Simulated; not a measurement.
# Th4Ag2, PBE: a self-consistent calculation at fixed positions

Program: an electronic-structure code (development build), plane waves with its own PAW datasets. The cell is disordered. It was generated, and needn't be a real material.

## Input

Lengths are in Å, energies in eV and positions fractional. Keys for the starting density, mixing and convergence are left out.

```yaml
crystal:
  lattice:
    - [5.692012, -1.07856, 0.00907]
    - [-0.547434, 5.257125, -0.839097]
    - [-0.313218, 0.749158, 5.89371]
  atoms:
    - { symbol: Th, position: [0.041316, 0.245551, 0.648747] }
    - { symbol: Th, position: [0.859154, 0.973215, 0.123069] }
    - { symbol: Th, position: [0.680887, 0.639225, 0.56619] }
    - { symbol: Th, position: [0.206951, 0.578664, 0.195417] }
    - { symbol: Ag, position: [0.414088, 0.139378, 0.320659] }
    - { symbol: Ag, position: [0.659066, 0.40866, 0.010757] }
kpoints:
  mp_grid: { grid: [3, 4, 3], shift: [0.5, 0.0, 0.5] }
magnetization:
  spin_polarized: false
scf:
  occupations: { method: fermi_dirac }
  lower_state_search: "off"
hamiltonian:
  pseudopotentials: { kind: paw }
  xc: pbe
basis:
  ecutwfc: 420
```

## Result

- Free energy: -68113.4066 eV per cell, -11352.2344 eV per atom (its zero depends on the PAW datasets)
- Energy extrapolated to zero smearing: -68113.2809 eV per cell
- Valence electrons: 86
- k-points at the start of the run: 19
- Spin: not polarised

Electrons near each atom are the smooth valence density's integral over a sphere (radii in Å: Th 1.40, Ag 1.40). The spheres may overlap, only waves up to 11 Å⁻¹ are summed, and the values aren't ionic charges.

| Atom | Electrons |
|---|---|
| Th 1 | 8.65 |
| Th 2 | 8.73 |
| Th 3 | 8.66 |
| Th 4 | 8.68 |
| Ag 5 | 18.28 |
| Ag 6 | 18.29 |

Long-wave Fourier components of the smooth valence density, as the integral over the cell of the density times exp(-iG·r), in electrons:

| h k l | d, Å | Re | Im |
|---|---|---|---|
| 0 0 1 | 5.926 | 5.57 | -20.3 |
| 1 0 0 | 5.535 | -11.2 | 9.33 |
| 0 1 0 | 5.126 | -7.20 | -18.2 |
| 1 -1 0 | 4.450 | 6.61 | -16.6 |
| 1 0 -1 | 4.228 | 9.34 | 1.53 |
| 0 1 -1 | 3.975 | -6.13 | 6.08 |
| 1 0 1 | 3.885 | -9.52 | 24.4 |
| 0 1 1 | 3.786 | -15.4 | -10.2 |
| 1 -1 -1 | 3.602 | 8.05 | -11.9 |
| 1 -1 1 | 3.516 | -13.8 | -0.59 |
| 1 1 0 | 3.317 | -0.20 | -1.27 |
| 1 1 -1 | 3.002 | 6.71 | -4.88 |
| 0 0 2 | 2.963 | 3.12 | -3.96 |
| 1 1 1 | 2.798 | 30.4 | 7.43 |

This state isn't known to be the ground state.
